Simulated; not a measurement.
# Fe4Al4Li2Pd2, a composed functional +U: a self-consistent calculation at fixed positions

Program: an electronic-structure code (development build), plane waves with its own PAW datasets. The cell is a stack of two films. It was generated, and needn't be a real material.

## Input

Lengths are in Å, energies in eV and positions fractional. Keys for the starting density, mixing and convergence are left out.

```yaml
crystal:
  lattice:
    - [2.882356, 0.030263, 0.024764]
    - [0.030263, 3.030705, -0.018764]
    - [0.151265, -0.114614, 18.241763]
  atoms:
    - { symbol: Fe, position: [0.376653, 0.974339, 0.113867] }
    - { symbol: Fe, position: [0.347353, 0.972319, 0.270261] }
    - { symbol: Fe, position: [0.344127, 0.995391, 0.432012] }
    - { symbol: Fe, position: [0.344601, 0.975884, 0.585133] }
    - { symbol: Al, position: [0.864385, 0.42141, 0.037717] }
    - { symbol: Al, position: [0.861116, 0.442492, 0.192863] }
    - { symbol: Al, position: [0.945767, 0.415551, 0.356536] }
    - { symbol: Al, position: [0.805755, 0.397912, 0.512578] }
    - { symbol: Li, position: [0.548873, 0.682301, 0.778301] }
    - { symbol: Li, position: [0.588973, 0.675471, 0.954463] }
    - { symbol: Pd, position: [0.118181, 0.169334, 0.701138] }
    - { symbol: Pd, position: [0.990201, 0.130541, 0.870022] }
kpoints:
  mp_grid: { grid: [6, 6, 1], shift: [0.0, 0.5, 0.5] }
magnetization:
  spin_polarized: false
scf:
  occupations: { method: cold, width: 0.0418 }
  lower_state_search: "off"
hamiltonian:
  pseudopotentials: { kind: paw }
  xc: { exchange: r2scan, correlation: pbe }
  hubbard:
    projectors: all-electron-ortho-atomic
    sites: [{ species: Pd, l: d, u: 2.62, j: 0.42 }]
basis:
  ecutwfc: 500
```

## Result

- Free energy: -34478.8952 eV per cell, -2873.2413 eV per atom (its zero depends on the PAW datasets)
- Energy extrapolated to zero smearing: -34478.8956 eV per cell
- Valence electrons: 118
- k-points at the start of the run: 18
- Spin: not polarised

Electrons near each atom are the smooth valence density's integral over a sphere (radii in Å: Fe 1.40, Al 1.40, Li 1.40, Pd 1.40). The spheres may overlap, only waves up to 11 Å⁻¹ are summed, and the values aren't ionic charges.

| Atom | Electrons |
|---|---|
| Fe 1 | 15.97 |
| Fe 2 | 15.88 |
| Fe 3 | 16.02 |
| Fe 4 | 15.82 |
| Al 5 | 2.39 |
| Al 6 | 2.56 |
| Al 7 | 2.59 |
| Al 8 | 2.65 |
| Li 9 | 3.18 |
| Li 10 | 3.37 |
| Pd 11 | 17.37 |
| Pd 12 | 17.30 |

Eigenvalues of the Hubbard occupation matrices (for one spin):

- Pd 11 4d: 0.94 0.96 0.96 0.97 0.99
- Pd 12 4d: 0.95 0.97 0.98 0.98 0.99

Long-wave Fourier components of the smooth valence density, as its integral over the cell times exp(-iG·r), in electrons:

| h k l | d, Å | Re | Im |
|---|---|---|---|
| 0 0 1 | 18.239 | -8.81 | 3.63 |
| 0 0 2 | 9.119 | -8.34 | -4.26 |
| 0 0 3 | 6.080 | -5.87 | 1.38 |
| 0 0 4 | 4.560 | -16.3 | 3.42 |
| 0 0 5 | 3.648 | -19.8 | -16.1 |
| 0 0 6 | 3.040 | -29.0 | 4.31 |
| 0 1 0 | 3.030 | 56.1 | -10.9 |
| 0 1 -1 | 2.995 | -25.9 | 5.35 |
| 0 1 1 | 2.983 | 5.59 | -7.87 |
| 0 1 -2 | 2.886 | -5.29 | 12.9 |
| 1 0 0 | 2.882 | -9.47 | -39.8 |
| 0 1 2 | 2.865 | 1.99 | 2.06 |
| 1 0 1 | 2.854 | 2.14 | 39.6 |
| 1 0 -1 | 2.839 | 16.1 | -8.88 |

This state isn't known to be the ground state.
